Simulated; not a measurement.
# InCs2Cl6Na, a composed functional: a self-consistent calculation at fixed positions

Program: an electronic-structure code (development build), plane waves with its own PAW datasets. The cell is a slab in vacuum. It was generated, and needn't be a real material.

## Input

Lengths are in Å, energies in eV and positions fractional. Keys for the starting density, mixing and convergence are left out.

```yaml
crystal:
  lattice:
    - [7.415975, 0.0, 0.0]
    - [-3.508215, -6.252584, 0.0]
    - [0.0, 0.0, 14.047249]
  atoms:
    - { symbol: In, position: [0.614294, 0.356841, 0.161567] }
    - { symbol: Cs, position: [0.296422, 0.713838, 0.063951] }
    - { symbol: Cs, position: [0.997016, 0.039715, 0.28411] }
    - { symbol: Cl, position: [0.475606, 0.112961, 0.281124] }
    - { symbol: Cl, position: [0.313796, 0.270493, 0.05131] }
    - { symbol: Cl, position: [0.767039, 0.694465, 0.056625] }
    - { symbol: Cl, position: [0.982101, 0.518374, 0.264844] }
    - { symbol: Cl, position: [0.78553, 0.205288, 0.07403] }
    - { symbol: Cl, position: [0.50881, 0.538252, 0.255639] }
    - { symbol: Na, position: [0.348085, 0.735625, 0.366762] }
kpoints:
  mp_grid: { grid: [3, 3, 1], shift: [0.0, 0.5, 0.0] }
magnetization:
  spin_polarized: false
scf:
  occupations: { method: fermi_dirac }
  lower_state_search: "off"
hamiltonian:
  pseudopotentials: { kind: paw }
  xc: { exchange: rpbe, correlation: lda }
basis:
  ecutwfc: 420
```

## Result

- Free energy: -25273.0217 eV per cell, -2527.3022 eV per atom (its zero depends on the PAW datasets)
- Energy extrapolated to zero smearing: -25273.0217 eV per cell
- Valence electrons: 82
- k-points at the start of the run: 5
- Spin: not polarised

Electrons near each atom are the smooth valence density's integral over a sphere (radii in Å: In 1.40, Cs 1.40, Cl 1.28, Na 1.40). The spheres may overlap, only waves up to 11 Å⁻¹ are summed, and the values aren't ionic charges.

| Atom | Electrons |
|---|---|
| In 1 | 11.67 |
| Cs 2 | 6.71 |
| Cs 3 | 6.70 |
| Cl 4 | 6.39 |
| Cl 5 | 6.26 |
| Cl 6 | 6.25 |
| Cl 7 | 6.27 |
| Cl 8 | 6.28 |
| Cl 9 | 6.40 |
| Na 10 | 8.18 |

Long-wave Fourier components of the smooth valence density, as its integral over the cell times exp(-iG·r), in electrons:

| h k l | d, Å | Re | Im |
|---|---|---|---|
| 0 0 1 | 14.047 | 23.9 | -56.6 |
| 0 0 2 | 7.024 | -12.2 | -13.0 |
| 1 0 0 | 6.468 | -14.6 | 1.07 |
| 1 -1 0 | 6.289 | -3.77 | -7.15 |
| 0 1 0 | 6.253 | -11.3 | -3.85 |
| 1 0 1 | 5.875 | -2.01 | 18.4 |
| 1 0 -1 | 5.875 | -5.83 | -2.40 |
| 1 -1 1 | 5.740 | -2.77 | -3.37 |
| 1 -1 -1 | 5.740 | 11.5 | -10.4 |
| 0 1 1 | 5.712 | -11.3 | -0.12 |
| 0 1 -1 | 5.712 | -2.37 | -16.6 |
| 1 0 2 | 4.758 | 15.2 | 1.54 |
| 1 0 -2 | 4.758 | -10.9 | -7.04 |
| 1 -1 2 | 4.685 | -9.85 | 2.65 |

This state isn't known to be the ground state.
